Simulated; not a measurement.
# InNd3, LDA: a self-consistent calculation at fixed positions

Program: an electronic-structure code (development build), plane waves with its own PAW datasets. The cell matches entry 1538085 of the Crystallography Open Database, at 1.046 times its volume per atom.

## Input

Lengths are in Å, energies in eV and positions fractional. Keys for the starting density, mixing and convergence are left out.

```yaml
crystal:
  lattice:
    - [5.01419656, 0.0, 0.0]
    - [0.0, 5.01419656, 0.0]
    - [0.0, 0.0, 5.01419656]
  atoms:
    - { symbol: In, position: [0.0, 0.0, 0.0] }
    - { symbol: Nd, position: [0.0, 0.5, 0.5], spin: 3.0 }
    - { symbol: Nd, position: [0.5, 0.0, 0.5], spin: 3.0 }
    - { symbol: Nd, position: [0.5, 0.5, 0.0], spin: 3.0 }
kpoints:
  mp_grid: { grid: [4, 4, 4], shift: [0.0, 0.0, 0.0] }
magnetization:
  spin_polarized: true
scf:
  occupations: { method: fermi_dirac }
  lower_state_search: "off"
hamiltonian:
  pseudopotentials: { kind: paw }
  xc: lda
basis:
  ecutwfc: 420
```

## Result

- Free energy: -26889.7338 eV per cell, -6722.4335 eV per atom (its zero depends on the PAW datasets)
- Energy extrapolated to zero smearing: -26889.1913 eV per cell
- Valence electrons: 55
- k-points at the start of the run: 10
- Spin: collinear
- Total spin moment of the cell: about 11.8 μB

Electrons near each atom are the smooth valence density's integral over a sphere (radii in Å: In 1.40, Nd 1.40). The spheres may overlap, only waves up to 11 Å⁻¹ are summed, and the values aren't ionic charges. The spin moments are the program's own, from other spheres that don't overlap.

| Atom | Electrons | Spin moment, μB |
|---|---|---|
| In 1 | 11.50 | -0.01 |
| Nd 2 | 11.61 | 3.67 |
| Nd 3 | 11.61 | 3.67 |
| Nd 4 | 11.61 | 3.67 |

Long-wave Fourier components of the smooth valence density, as its integral over the cell times exp(-iG·r), in electrons:

| h k l | d, Å | Re | Im |
|---|---|---|---|
| 0 0 1 | 5.014 | 0.20 | 0.00 |
| 0 1 0 | 5.014 | 0.20 | 0.00 |
| 1 0 0 | 5.014 | 0.20 | 0.00 |
| 0 1 1 | 3.546 | 0.81 | 0.00 |
| 0 1 -1 | 3.546 | 0.81 | 0.00 |
| 1 0 1 | 3.546 | 0.81 | 0.00 |
| 1 0 -1 | 3.546 | 0.81 | 0.00 |
| 1 1 0 | 3.546 | 0.81 | 0.00 |
| 1 -1 0 | 3.546 | 0.81 | 0.00 |
| 1 1 1 | 2.895 | 26.1 | 0.00 |
| 1 1 -1 | 2.895 | 26.1 | 0.00 |
| 1 -1 1 | 2.895 | 26.1 | 0.00 |
| 1 -1 -1 | 2.895 | 26.1 | 0.00 |
| 0 0 2 | 2.507 | 21.6 | 0.00 |

This state isn't known to be the ground state. An open f shell has many self-consistent states, and a run often ends in a higher one.
